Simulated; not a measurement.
# Ba2Cd2Sb2F2, PBE: a self-consistent calculation at fixed positions

Program: an electronic-structure code (development build), plane waves with its own PAW datasets. The cell is strained, with displaced atoms. It was generated, and needn't be a real material.

## Input

Lengths are in Å, energies in eV and positions fractional. Keys for the starting density, mixing and convergence are left out.

```yaml
crystal:
  lattice:
    - [4.525108, -0.015682, -0.063451]
    - [-0.015682, 4.525083, 0.001553]
    - [-0.134961, 0.003303, 9.777186]
  atoms:
    - { symbol: Ba, position: [0.24651, 0.253675, 0.354145] }
    - { symbol: Ba, position: [0.745806, 0.742341, 0.636647] }
    - { symbol: Cd, position: [0.260779, 0.731258, 0.997302] }
    - { symbol: Cd, position: [0.770244, 0.257722, 0.997899] }
    - { symbol: Sb, position: [0.224598, 0.221006, 0.815999] }
    - { symbol: Sb, position: [0.744033, 0.754648, 0.183213] }
    - { symbol: F, position: [0.270718, 0.754149, 0.49127] }
    - { symbol: F, position: [0.739157, 0.250629, 0.500615] }
kpoints:
  mp_grid: { grid: [4, 4, 2], shift: [0.5, 0.0, 0.5] }
magnetization:
  spin_polarized: false
scf:
  occupations: { method: fermi_dirac }
  lower_state_search: "off"
hamiltonian:
  pseudopotentials: { kind: paw }
  xc: pbe
basis:
  ecutwfc: 420
```

## Result

- Free energy: -43002.4232 eV per cell, -5375.3029 eV per atom (its zero depends on the PAW datasets)
- Energy extrapolated to zero smearing: -43002.4223 eV per cell
- Valence electrons: 104
- k-points at the start of the run: 16
- Spin: not polarised

Electrons near each atom are the smooth valence density's integral over a sphere (radii in Å: Ba 1.40, Cd 1.40, Sb 1.40, F 0.96). The spheres may overlap, only waves up to 11 Å⁻¹ are summed, and the values aren't ionic charges.

| Atom | Electrons |
|---|---|
| Ba 1 | 7.37 |
| Ba 2 | 7.37 |
| Cd 3 | 18.78 |
| Cd 4 | 18.78 |
| Sb 5 | 13.24 |
| Sb 6 | 13.23 |
| F 7 | 6.71 |
| F 8 | 6.70 |

Long-wave Fourier components of the smooth valence density, as its integral over the cell times exp(-iG·r), in electrons:

| h k l | d, Å | Re | Im |
|---|---|---|---|
| 0 0 1 | 9.774 | 24.9 | -0.07 |
| 0 0 2 | 4.887 | 27.9 | 1.45 |
| 0 1 0 | 4.525 | -0.56 | 0.08 |
| 1 0 0 | 4.524 | 1.11 | 0.09 |
| 1 0 -1 | 4.150 | -8.86 | -2.15 |
| 0 1 1 | 4.107 | 10.6 | 1.22 |
| 0 1 -1 | 4.106 | -13.8 | -1.60 |
| 1 0 1 | 4.062 | 14.3 | 1.57 |
| 1 0 -2 | 3.367 | -24.4 | -1.08 |
| 0 1 2 | 3.321 | 17.8 | 1.43 |
| 0 1 -2 | 3.319 | -24.9 | -0.81 |
| 1 0 2 | 3.275 | 21.5 | 1.93 |
| 0 0 3 | 3.258 | 5.80 | 0.88 |
| 1 -1 0 | 3.210 | -12.7 | 4.39 |

This state isn't known to be the ground state.
